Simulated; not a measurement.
# RuSr2H6, r2SCAN: a self-consistent calculation at fixed positions

Program: an electronic-structure code (development build), plane waves with its own PAW datasets. The cell is a slab in vacuum. It was generated, and needn't be a real material.

## Input

Lengths are in Å, energies in eV and positions fractional. Keys for the starting density, mixing and convergence are left out.

```yaml
crystal:
  lattice:
    - [9.067684, 0.0, 0.0]
    - [-1.567083, -5.085073, 0.0]
    - [0.0, 0.0, 18.56284888]
  atoms:
    - { symbol: Ru, position: [0.758028, 0.087076, 0.50776433] }
    - { symbol: Sr, position: [0.144496, 0.307801, 0.47740189] }
    - { symbol: Sr, position: [0.398742, 0.956778, 0.52455385] }
    - { symbol: H, position: [0.143655, 0.822398, 0.45790385] }
    - { symbol: H, position: [0.651419, 0.302108, 0.48124441] }
    - { symbol: H, position: [0.403061, 0.385617, 0.54209615] }
    - { symbol: H, position: [0.905248, 0.969703, 0.5296848] }
    - { symbol: H, position: [0.910452, 0.408519, 0.5269363] }
    - { symbol: H, position: [0.655979, 0.860311, 0.4751063] }
kpoints:
  mp_grid: { grid: [2, 4, 1], shift: [0.5, 0.5, 0.0] }
magnetization:
  spin_polarized: false
scf:
  occupations: { method: fermi_dirac }
  lower_state_search: "off"
hamiltonian:
  pseudopotentials: { kind: paw }
  xc: r2scan
efield:
  axis: 3
  dipole_correction: true
  amplitude: -0.192
basis:
  ecutwfc: 500
```

## Result

- Free energy: -13092.0633 eV per cell, -1454.6737 eV per atom (its zero depends on the PAW datasets)
- Energy extrapolated to zero smearing: -13091.9258 eV per cell
- Valence electrons: 42
- k-points at the start of the run: 4
- Spin: not polarised

Electrons near each atom are the smooth valence density's integral over a sphere (radii in Å: Ru 1.40, Sr 1.40, H 0.66). The spheres may overlap, only waves up to 11 Å⁻¹ are summed, and the values aren't ionic charges.

| Atom | Electrons |
|---|---|
| Ru 1 | 15.28 |
| Sr 2 | 7.95 |
| Sr 3 | 8.00 |
| H 4 | 0.61 |
| H 5 | 0.64 |
| H 6 | 0.63 |
| H 7 | 0.68 |
| H 8 | 0.62 |
| H 9 | 0.86 |

Long-wave Fourier components of the smooth valence density, as its integral over the cell times exp(-iG·r), in electrons:

| h k l | d, Å | Re | Im |
|---|---|---|---|
| 0 0 1 | 18.563 | -40.9 | 1.03 |
| 0 0 2 | 9.281 | 37.8 | -1.92 |
| 1 0 0 | 8.665 | -0.49 | 4.80 |
| 1 0 1 | 7.852 | -0.45 | -6.46 |
| 1 0 -1 | 7.852 | 1.36 | -3.30 |
| 1 0 2 | 6.334 | 1.34 | 8.06 |
| 1 0 -2 | 6.334 | -2.09 | 2.14 |
| 0 0 3 | 6.188 | -33.3 | 2.60 |
| 1 -1 0 | 5.088 | -9.04 | 14.4 |
| 0 1 0 | 5.085 | 15.6 | -11.8 |
| 1 0 3 | 5.036 | -2.11 | -9.40 |
| 1 0 -3 | 5.036 | 2.62 | -1.43 |
| 1 -1 1 | 4.907 | 9.19 | -15.5 |
| 1 -1 -1 | 4.907 | 8.56 | -12.9 |

This state isn't known to be the ground state.
